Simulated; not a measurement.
# Nd2Cu2O2S2, PBE: a self-consistent calculation at fixed positions

Program: an electronic-structure code (development build), plane waves with its own PAW datasets. The cell is strained, with displaced atoms. It was generated, and needn't be a real material.

## Input

Lengths are in Å, energies in eV and positions fractional. Keys for the starting density, mixing and convergence are left out.

```yaml
crystal:
  lattice:
    - [4.038095, -0.014147, -0.038808]
    - [-0.014147, 4.007763, 0.000256]
    - [-0.083448, 0.00055, 8.700383]
  atoms:
    - { symbol: Nd, position: [0.2769, 0.245121, 0.142885] }
    - { symbol: Nd, position: [0.747013, 0.757515, 0.864997] }
    - { symbol: Cu, position: [0.262398, 0.767935, 0.488925] }
    - { symbol: Cu, position: [0.780626, 0.261569, 0.501677] }
    - { symbol: O, position: [0.280968, 0.753887, 0.994494] }
    - { symbol: O, position: [0.738309, 0.244128, 0.004162] }
    - { symbol: S, position: [0.245874, 0.261554, 0.672135] }
    - { symbol: S, position: [0.723994, 0.742775, 0.335872] }
kpoints:
  mp_grid: { grid: [5, 5, 2], shift: [0.5, 0.0, 0.0] }
magnetization:
  spin_polarized: false
scf:
  occupations: { method: fermi_dirac }
  lower_state_search: "off"
hamiltonian:
  pseudopotentials: { kind: paw }
  xc: pbe
basis:
  ecutwfc: 420
```

## Result

- Free energy: -30858.3917 eV per cell, -3857.2990 eV per atom (its zero depends on the PAW datasets)
- Energy extrapolated to zero smearing: -30857.7762 eV per cell
- Valence electrons: 90
- k-points at the start of the run: 26
- Spin: not polarised

Electrons near each atom are the smooth valence density's integral over a sphere (radii in Å: Nd 1.40, Cu 1.40, O 0.95, S 1.32). The spheres may overlap, only waves up to 11 Å⁻¹ are summed, and the values aren't ionic charges.

| Atom | Electrons |
|---|---|
| Nd 1 | 11.57 |
| Nd 2 | 11.59 |
| Cu 3 | 18.40 |
| Cu 4 | 18.40 |
| O 5 | 5.70 |
| O 6 | 5.70 |
| S 7 | 5.32 |
| S 8 | 5.38 |

Long-wave Fourier components of the smooth valence density, as its integral over the cell times exp(-iG·r), in electrons:

| h k l | d, Å | Re | Im |
|---|---|---|---|
| 0 0 1 | 8.699 | -14.2 | -1.28 |
| 0 0 2 | 4.350 | 36.1 | 2.41 |
| 1 0 0 | 4.037 | -1.75 | -0.12 |
| 0 1 0 | 4.008 | 1.19 | -0.08 |
| 1 0 -1 | 3.689 | 3.39 | -1.10 |
| 0 1 1 | 3.640 | -5.06 | 0.12 |
| 0 1 -1 | 3.640 | 5.65 | 0.39 |
| 1 0 1 | 3.636 | -11.0 | 2.18 |
| 1 0 -2 | 2.988 | 15.2 | 0.57 |
| 0 1 2 | 2.947 | -18.9 | 1.06 |
| 0 1 -2 | 2.947 | 20.7 | 0.24 |
| 1 0 2 | 2.931 | -13.0 | 1.10 |
| 0 0 3 | 2.900 | -25.5 | -1.99 |
| 1 -1 0 | 2.854 | -20.2 | 1.52 |

This state isn't known to be the ground state.
